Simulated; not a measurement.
# Ba2Ti2O6, r2SCAN +U: a self-consistent calculation at fixed positions

Program: an electronic-structure code (development build), plane waves with its own PAW datasets. The cell matches entry 9016152 of the Crystallography Open Database, at 1.032 times its volume per atom.

## Input

Lengths are in Å, energies in eV and positions fractional. Keys for the starting density, mixing and convergence are left out.

```yaml
crystal:
  lattice:
    - [4.05779796, 4.04626803, 0.0]
    - [4.03477852, -4.04626803, 0.0]
    - [0.01150972, 0.01147941, 4.04625793]
  atoms:
    - { symbol: Ba, position: [0.0, 0.0, 0.0] }
    - { symbol: Ba, position: [0.5, 0.5, 0.0] }
    - { symbol: Ti, position: [0.4845, 0.0, 0.4845] }
    - { symbol: Ti, position: [0.9845, 0.5, 0.4845] }
    - { symbol: O, position: [0.0086, 0.5, 0.0175] }
    - { symbol: O, position: [0.5086, 0.0, 0.0175] }
    - { symbol: O, position: [0.26305, 0.75445, 0.5086] }
    - { symbol: O, position: [0.76305, 0.25445, 0.5086] }
    - { symbol: O, position: [0.26305, 0.24555, 0.5086] }
    - { symbol: O, position: [0.76305, 0.74555, 0.5086] }
kpoints:
  mp_grid: { grid: [3, 3, 5], shift: [0.0, 0.0, 0.5] }
magnetization:
  spin_polarized: false
scf:
  occupations: { method: fermi_dirac }
hamiltonian:
  pseudopotentials: { kind: paw }
  xc: r2scan
  hubbard:
    projectors: all-electron-ortho-atomic
    sites: [{ species: Ti, l: d, u_eff: 5.62 }]
basis:
  ecutwfc: 500
```

## Result

- Free energy: -20358.1989 eV per cell, -2035.8199 eV per atom (its zero depends on the PAW datasets)
- Energy extrapolated to zero smearing: -20358.1989 eV per cell
- Valence electrons: 80
- k-points at the start of the run: 16
- Spin: not polarised

Electrons near each atom are the smooth valence density's integral over a sphere (radii in Å: Ba 1.40, Ti 1.40, O 0.95). The spheres may overlap, only waves up to 11 Å⁻¹ are summed, and the values aren't ionic charges.

| Atom | Electrons |
|---|---|
| Ba 1 | 7.42 |
| Ba 2 | 7.42 |
| Ti 3 | 11.57 |
| Ti 4 | 11.57 |
| O 5 | 5.77 |
| O 6 | 5.77 |
| O 7 | 5.77 |
| O 8 | 5.77 |
| O 9 | 5.77 |
| O 10 | 5.77 |

Eigenvalues of the Hubbard occupation matrices (for one spin):

- Ti 3 3d: 0.15 0.16 0.16 0.28 0.28
- Ti 4 3d: 0.15 0.16 0.16 0.28 0.28

Long-wave Fourier components of the smooth valence density, as its integral over the cell times exp(-iG·r), in electrons:

| h k l | d, Å | Re | Im |
|---|---|---|---|
| 0 0 1 | 4.046 | -16.9 | -1.72 |
| 1 1 0 | 4.046 | -16.9 | -1.72 |
| 1 -1 0 | 4.046 | -16.9 | -1.72 |
| 1 1 1 | 2.865 | 10.9 | 4.68 |
| 1 -1 1 | 2.865 | 10.9 | 4.68 |
| 2 0 0 | 2.865 | 10.9 | 4.68 |
| 1 1 -1 | 2.857 | 10.9 | 0.00 |
| 1 -1 -1 | 2.857 | 10.9 | 0.00 |
| 0 2 0 | 2.857 | 10.9 | 0.00 |
| 2 0 1 | 2.343 | 14.7 | -8.24 |
| 0 2 1 | 2.334 | 14.6 | -2.76 |
| 0 2 -1 | 2.334 | 14.6 | 2.76 |
| 2 0 -1 | 2.334 | 14.6 | -2.76 |
| 0 0 2 | 2.023 | 29.8 | -0.90 |

This state isn't known to be the ground state.
